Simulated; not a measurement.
# Ba3Bi3Na3, a composed functional: a self-consistent calculation at fixed positions

Program: an electronic-structure code (development build), plane waves with its own PAW datasets. The cell is a crystal's, with a point defect. It was generated, and needn't be a real material.

## Input

Lengths are in Å, energies in eV and positions fractional. Keys for the starting density, mixing and convergence are left out.

```yaml
crystal:
  lattice:
    - [4.297425, 7.497831, 0.012345]
    - [-4.304378, 7.501845, 0.033705]
    - [-0.012658, 0.015756, 5.130736]
  atoms:
    - { symbol: Ba, position: [0.417455, 0.573277, 0.964193] }
    - { symbol: Ba, position: [0.596281, 0.005068, 0.024149] }
    - { symbol: Bi, position: [0.018281, 0.431582, 0.980574] }
    - { symbol: Bi, position: [0.989804, 0.985789, 0.002347] }
    - { symbol: Na, position: [0.241965, 0.009323, 0.495857] }
    - { symbol: Na, position: [0.046467, 0.711464, 0.531792] }
    - { symbol: Na, position: [0.768765, 0.256185, 0.536567] }
    - { symbol: Bi, position: [0.667785, 0.673904, 0.492251] }
    - { symbol: Ba, position: [0.335912, 0.327182, 0.4365] }
kpoints:
  mp_grid: { grid: [3, 3, 4], shift: [0.5, 0.0, 0.0] }
magnetization:
  spin_polarized: false
scf:
  occupations: { method: gaussian, width: 0.2304 }
  lower_state_search: "off"
hamiltonian:
  pseudopotentials: { kind: paw }
  xc: { exchange: { rpw86: 0.37, pbe: 0.63 }, correlation: pbe }
basis:
  ecutwfc: 420
```

## Result

- Free energy: -59665.7665 eV per cell, -6629.5296 eV per atom (its zero depends on the PAW datasets)
- Energy extrapolated to zero smearing: -59665.6699 eV per cell
- Valence electrons: 102
- k-points at the start of the run: 19
- Spin: not polarised

Electrons near each atom are the smooth valence density's integral over a sphere (radii in Å: Ba 1.40, Bi 1.40, Na 1.40). The spheres may overlap, only waves up to 11 Å⁻¹ are summed, and the values aren't ionic charges.

| Atom | Electrons |
|---|---|
| Ba 1 | 7.38 |
| Ba 2 | 7.40 |
| Bi 3 | 12.78 |
| Bi 4 | 12.88 |
| Na 5 | 8.26 |
| Na 6 | 8.30 |
| Na 7 | 8.28 |
| Bi 8 | 12.85 |
| Ba 9 | 7.48 |

Long-wave Fourier components of the smooth valence density, as the integral over the cell of the density times exp(-iG·r), in electrons:

| h k l | d, Å | Re | Im |
|---|---|---|---|
| 1 1 0 | 7.500 | -0.80 | -2.46 |
| 0 1 0 | 7.465 | -1.85 | 3.02 |
| 1 0 0 | 7.459 | 11.7 | 2.15 |
| 0 0 1 | 5.131 | -4.51 | 1.74 |
| 1 2 0 | 4.324 | 16.0 | -1.41 |
| 2 1 0 | 4.321 | 10.6 | 5.39 |
| 1 -1 0 | 4.301 | 5.91 | -0.12 |
| 1 1 1 | 4.247 | 3.23 | 11.6 |
| 0 1 1 | 4.243 | 2.35 | -8.38 |
| 1 0 -1 | 4.230 | 13.3 | -6.45 |
| 1 0 1 | 4.225 | 10.1 | 0.96 |
| 1 1 -1 | 4.223 | 1.57 | 4.23 |
| 0 1 -1 | 4.214 | 4.66 | -3.07 |
| 2 2 0 | 3.750 | 9.65 | 7.90 |

This state isn't known to be the ground state.
